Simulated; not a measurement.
# Na8As8S16, r2SCAN: a self-consistent calculation at fixed positions

Program: an electronic-structure code (development build), plane waves with its own PAW datasets. The cell is a crystal's, with a point defect. It was generated, and needn't be a real material.

## Input

Lengths are in Å, energies in eV and positions fractional. Keys for the starting density, mixing and convergence are left out.

```yaml
crystal:
  lattice:
    - [6.04711, 0.091476, 0.048903]
    - [-0.073543, 11.287921, 6.055517]
    - [-0.499612, 0.206357, 11.674686]
  atoms:
    - { symbol: Na, position: [0.460309, 0.146436, 0.313827] }
    - { symbol: As, position: [0.47173, 0.149618, 0.812049] }
    - { symbol: As, position: [0.543408, 0.635661, 0.044583] }
    - { symbol: As, position: [0.542781, 0.639505, 0.540038] }
    - { symbol: As, position: [0.540129, 0.864733, 0.175076] }
    - { symbol: As, position: [0.532856, 0.864476, 0.675588] }
    - { symbol: As, position: [0.458272, 0.359537, 0.466905] }
    - { symbol: As, position: [0.483041, 0.364026, 0.951437] }
    - { symbol: S, position: [0.533019, 0.161137, 0.109148] }
    - { symbol: S, position: [0.521946, 0.164901, 0.601207] }
    - { symbol: S, position: [0.469069, 0.657622, 0.227813] }
    - { symbol: S, position: [0.460604, 0.659755, 0.730804] }
    - { symbol: S, position: [0.479448, 0.835911, 0.405638] }
    - { symbol: S, position: [0.466086, 0.839485, 0.895994] }
    - { symbol: S, position: [0.513709, 0.341704, 0.262043] }
    - { symbol: S, position: [0.528513, 0.340026, 0.759303] }
    - { symbol: Na, position: [0.013581, 0.131391, 0.07047] }
    - { symbol: Na, position: [0.005611, 0.124744, 0.578746] }
    - { symbol: Na, position: [0.983169, 0.6206, 0.30721] }
    - { symbol: Na, position: [0.999873, 0.618376, 0.80724] }
    - { symbol: Na, position: [0.995772, 0.87411, 0.428675] }
    - { symbol: As, position: [0.988941, 0.882936, 0.926369] }
    - { symbol: Na, position: [0.016964, 0.375589, 0.196463] }
    - { symbol: Na, position: [0.994087, 0.378221, 0.693066] }
    - { symbol: S, position: [0.078498, 0.377063, 0.442591] }
    - { symbol: S, position: [0.097152, 0.378815, 0.949116] }
    - { symbol: S, position: [0.914948, 0.877764, 0.169652] }
    - { symbol: S, position: [0.902203, 0.879628, 0.668926] }
    - { symbol: S, position: [0.918943, 0.619999, 0.050635] }
    - { symbol: S, position: [0.909975, 0.627105, 0.55321] }
    - { symbol: S, position: [0.083121, 0.125983, 0.325354] }
    - { symbol: S, position: [0.07605, 0.123444, 0.822092] }
kpoints:
  mp_grid: { grid: [3, 2, 2], shift: [0.0, 0.0, 0.5] }
magnetization:
  spin_polarized: false
scf:
  occupations: { method: fermi_dirac }
  lower_state_search: "off"
hamiltonian:
  pseudopotentials: { kind: paw }
  xc: r2scan
basis:
  ecutwfc: 500
```

## Result

- Free energy: -65334.2516 eV per cell, -2041.6954 eV per atom (its zero depends on the PAW datasets)
- Energy extrapolated to zero smearing: -65334.0978 eV per cell
- Valence electrons: 288
- k-points at the start of the run: 6
- Spin: not polarised

Electrons near each atom are the smooth valence density's integral over a sphere (radii in Å: Na 1.40, As 1.40, S 1.32). The spheres may overlap, only waves up to 11 Å⁻¹ are summed, and the values aren't ionic charges.

| Atom | Electrons |
|---|---|
| Na 1 | 8.76 |
| As 2 | 13.92 |
| As 3 | 13.95 |
| As 4 | 14.07 |
| As 5 | 13.77 |
| As 6 | 13.87 |
| As 7 | 13.96 |
| As 8 | 13.85 |
| S 9 | 5.26 |
| S 10 | 5.35 |
| S 11 | 5.25 |
| S 12 | 5.24 |
| S 13 | 5.28 |
| S 14 | 5.19 |
| S 15 | 5.18 |
| S 16 | 5.34 |
| Na 17 | 8.21 |
| Na 18 | 8.23 |
| Na 19 | 8.22 |
| Na 20 | 8.24 |
| Na 21 | 8.22 |
| As 22 | 13.38 |
| Na 23 | 8.24 |
| Na 24 | 8.22 |
| S 25 | 5.30 |
| S 26 | 5.28 |
| S 27 | 5.24 |
| S 28 | 5.27 |
| S 29 | 5.26 |
| S 30 | 5.36 |
| S 31 | 5.19 |
| S 32 | 5.20 |

Long-wave Fourier components of the smooth valence density, as the integral over the cell of the density times exp(-iG·r), in electrons:

| h k l | d, Å | Re | Im |
|---|---|---|---|
| 0 1 0 | 11.175 | -1.41 | 5.62 |
| 0 1 1 | 10.509 | 7.86 | 6.46 |
| 0 0 1 | 10.190 | 6.29 | 8.97 |
| 0 2 1 | 6.390 | 3.01 | 1.63 |
| 0 1 -1 | 6.176 | 1.55 | -3.42 |
| 1 0 0 | 6.041 | -32.7 | 3.92 |
| 0 1 2 | 5.836 | -0.94 | 2.26 |
| 0 2 0 | 5.588 | -31.3 | 10.4 |
| 1 1 0 | 5.388 | -19.8 | 1.27 |
| 1 0 -1 | 5.304 | 3.18 | 4.18 |
| 1 -1 -1 | 5.276 | -4.59 | -2.03 |
| 0 2 2 | 5.255 | -10.8 | 3.90 |
| 1 -1 0 | 5.244 | 34.1 | 0.43 |
| 1 1 1 | 5.200 | -1.50 | 6.09 |

This state isn't known to be the ground state.
